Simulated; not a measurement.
# MnO2H, a composed functional: a self-consistent calculation at fixed positions

Program: an electronic-structure code (development build), plane waves with its own PAW datasets. The cell is a crystal's, with a point defect. It was generated, and needn't be a real material.

## Input

Lengths are in Å, energies in eV and positions fractional. Keys for the starting density, mixing and convergence are left out.

```yaml
crystal:
  lattice:
    - [1.500667, -2.533915, -0.028646]
    - [-1.447021, 0.937981, 5.422462]
    - [-1.405708, -2.479091, -0.040309]
  atoms:
    - { symbol: Mn, position: [0.010385, 0.504281, 0.499819], spin: 4.5 }
    - { symbol: O, position: [0.238383, 0.324582, 0.904173] }
    - { symbol: H, position: [0.804163, 0.694019, 0.110729] }
    - { symbol: O, position: [0.992498, 0.010149, 0.995429] }
kpoints:
  mp_grid: { grid: [7, 4, 7], shift: [0.5, 0.0, 0.0] }
magnetization:
  spin_polarized: true
scf:
  occupations: { method: fermi_dirac }
hamiltonian:
  pseudopotentials: { kind: paw }
  xc: { exchange: b88, correlation: pbe }
basis:
  ecutwfc: 420
```

## Result

- Free energy: -5053.2212 eV per cell, -1263.3053 eV per atom (its zero depends on the PAW datasets)
- Energy extrapolated to zero smearing: -5053.1850 eV per cell
- Valence electrons: 28
- k-points at the start of the run: 99
- Spin: collinear
- Total spin moment of the cell: about 2.3 μB

Electrons near each atom are the smooth valence density's integral over a sphere (radii in Å: Mn 1.40, O 0.95, H 0.66). The spheres may overlap, only waves up to 11 Å⁻¹ are summed, and the values aren't ionic charges. The spin moments are the program's own, from other spheres that don't overlap.

| Atom | Electrons | Spin moment, μB |
|---|---|---|
| Mn 1 | 14.90 | 2.58 |
| O 2 | 5.65 | -0.03 |
| H 3 | 0.62 | -0.04 |
| O 4 | 5.25 | -0.59 |

Long-wave Fourier components of the smooth valence density, as its integral over the cell times exp(-iG·r), in electrons:

| h k l | d, Å | Re | Im |
|---|---|---|---|
| 0 1 0 | 5.415 | -10.3 | -4.01 |
| 0 2 0 | 2.708 | 11.0 | 1.90 |
| 1 -1 0 | 2.527 | -1.82 | 2.37 |
| 1 0 1 | 2.465 | -2.60 | -1.79 |
| 0 0 1 | 2.452 | -1.92 | 1.85 |
| 1 0 0 | 2.433 | 12.9 | -3.55 |
| 1 -1 1 | 2.412 | 13.9 | 2.94 |
| 0 1 1 | 2.351 | 12.7 | -3.35 |
| 1 -2 0 | 2.169 | 8.02 | 1.92 |
| 0 1 -1 | 2.132 | 7.84 | -1.78 |
| 1 1 1 | 2.106 | 7.48 | -0.98 |
| 1 -2 1 | 2.011 | -8.14 | 0.62 |
| 1 1 0 | 2.002 | -7.79 | 1.79 |
| 0 2 1 | 1.948 | -7.66 | 1.04 |

This state isn't known to be the ground state.
